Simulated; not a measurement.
# YbTe, PBE: a self-consistent calculation at fixed positions

Program: an electronic-structure code (development build), plane waves with its own PAW datasets. The cell is a known structure type with other elements put in, at an estimated volume. It was generated, and needn't be a real material.

## Input

Lengths are in Å, energies in eV and positions fractional. Keys for the starting density, mixing and convergence are left out.

```yaml
crystal:
  lattice:
    - [0.0, 3.007599, 3.007599]
    - [3.007599, 0.0, 3.007599]
    - [3.007599, 3.007599, 0.0]
  atoms:
    - { symbol: Yb, position: [0.0, 0.0, 0.0] }
    - { symbol: Te, position: [0.5, 0.5, 0.5] }
kpoints:
  mp_grid: { grid: [5, 5, 5], shift: [0.0, 0.0, 0.0] }
magnetization:
  spin_polarized: false
scf:
  occupations: { method: tetrahedron }
  lower_state_search: "off"
hamiltonian:
  pseudopotentials: { kind: paw }
  xc: pbe
basis:
  ecutwfc: 420
```

## Result

- Free energy: -20777.8652 eV per cell, -10388.9326 eV per atom (its zero depends on the PAW datasets)
- Valence electrons: 40
- k-points at the start of the run: 10
- Spin: not polarised

Electrons near each atom are the smooth valence density's integral over a sphere (radii in Å: Yb 1.40, Te 1.40). The spheres may overlap, only waves up to 11 Å⁻¹ are summed, and the values aren't ionic charges.

| Atom | Electrons |
|---|---|
| Yb 1 | 22.14 |
| Te 2 | 14.35 |

Long-wave Fourier components of the smooth valence density, as its integral over the cell times exp(-iG·r), in electrons:

| h k l | d, Å | Re | Im |
|---|---|---|---|
| 0 0 1 | 3.473 | 7.18 | 0.00 |
| 0 1 0 | 3.473 | 7.18 | 0.00 |
| 1 0 0 | 3.473 | 7.18 | 0.00 |
| 1 1 1 | 3.473 | 7.18 | 0.00 |
| 0 1 1 | 3.008 | 25.9 | 0.00 |
| 1 0 1 | 3.008 | 25.9 | 0.00 |
| 1 1 0 | 3.008 | 25.9 | 0.00 |
| 0 1 -1 | 2.127 | 19.2 | 0.00 |
| 1 0 -1 | 2.127 | 19.2 | 0.00 |
| 1 1 2 | 2.127 | 19.2 | 0.00 |
| 1 2 1 | 2.127 | 19.2 | 0.00 |
| 1 -1 0 | 2.127 | 19.2 | 0.00 |
| 2 1 1 | 2.127 | 19.2 | 0.00 |
| 0 1 2 | 1.814 | 5.52 | 0.00 |

This state isn't known to be the ground state.
